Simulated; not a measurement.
# Pb2O7N2F2, r2SCAN: a self-consistent calculation at fixed positions

Program: an electronic-structure code (development build), plane waves with its own PAW datasets. The cell is a slab in vacuum. It was generated, and needn't be a real material.

## Input

Lengths are in Å, energies in eV and positions fractional. Keys for the starting density, mixing and convergence are left out.

```yaml
crystal:
  lattice:
    - [7.840064, 0.0, 0.0]
    - [1.532352, -4.644325, 0.0]
    - [0.0, 0.0, 20.9116356]
  atoms:
    - { symbol: Pb, position: [0.741487, 0.137484, 0.58874976] }
    - { symbol: Pb, position: [0.239288, 0.878368, 0.59352773] }
    - { symbol: O, position: [0.765878, 0.31508, 0.46060791] }
    - { symbol: O, position: [0.216665, 0.043388, 0.46369879] }
    - { symbol: O, position: [0.628449, 0.663791, 0.41223672] }
    - { symbol: O, position: [0.381068, 0.273751, 0.51512067] }
    - { symbol: O, position: [0.618989, 0.676263, 0.51171904] }
    - { symbol: O, position: [0.365502, 0.307436, 0.41125088] }
    - { symbol: "N", position: [0.678672, 0.556257, 0.46836573] }
    - { symbol: "N", position: [0.320684, 0.233496, 0.45871089] }
    - { symbol: F, position: [0.000794, 0.76924, 0.52499437] }
    - { symbol: F, position: [0.002593, 0.764947, 0.40647227] }
    - { symbol: O, position: [0.000542, 0.291207, 0.58773521] }
kpoints:
  mp_grid: { grid: [3, 4, 1], shift: [0.5, 0.0, 0.0] }
magnetization:
  spin_polarized: false
scf:
  occupations: { method: fermi_dirac, width: 0.0742 }
  lower_state_search: "off"
hamiltonian:
  pseudopotentials: { kind: paw }
  xc: r2scan
efield:
  axis: 3
  dipole_correction: true
basis:
  ecutwfc: 500
```

## Result

- Free energy: -30188.0280 eV per cell, -2322.1560 eV per atom (its zero depends on the PAW datasets)
- Energy extrapolated to zero smearing: -30187.8811 eV per cell
- Valence electrons: 94
- k-points at the start of the run: 7
- Spin: not polarised

Electrons near each atom are the smooth valence density's integral over a sphere (radii in Å: Pb 1.40, O 0.95, N 1.02, F 0.96). The spheres may overlap, only waves up to 11 Å⁻¹ are summed, and the values aren't ionic charges.

| Atom | Electrons |
|---|---|
| Pb 1 | 11.70 |
| Pb 2 | 11.73 |
| O 3 | 6.09 |
| O 4 | 5.57 |
| O 5 | 5.77 |
| O 6 | 5.85 |
| O 7 | 6.36 |
| O 8 | 6.11 |
| N 9 | 7.58 |
| N 10 | 6.50 |
| F 11 | 6.58 |
| F 12 | 6.39 |
| O 13 | 5.44 |

Long-wave Fourier components of the smooth valence density, as its integral over the cell times exp(-iG·r), in electrons:

| h k l | d, Å | Re | Im |
|---|---|---|---|
| 0 0 1 | 20.912 | -84.1 | 4.65 |
| 0 0 2 | 10.456 | 58.3 | -6.54 |
| 1 0 0 | 7.445 | 1.66 | -0.32 |
| 1 0 1 | 7.014 | -0.59 | 4.33 |
| 1 0 -1 | 7.014 | -0.91 | -4.27 |
| 0 0 3 | 6.971 | -26.0 | 4.62 |
| 1 0 2 | 6.065 | -1.67 | -6.77 |
| 1 0 -2 | 6.065 | -1.52 | 8.06 |
| 0 0 4 | 5.228 | -2.07 | 0.02 |
| 1 0 3 | 5.088 | 4.09 | 7.31 |
| 1 0 -3 | 5.088 | 4.70 | -9.88 |
| 1 1 0 | 4.649 | 7.76 | -4.00 |
| 0 1 0 | 4.644 | 6.05 | -3.02 |
| 1 1 1 | 4.538 | -3.00 | 12.2 |

This state isn't known to be the ground state.
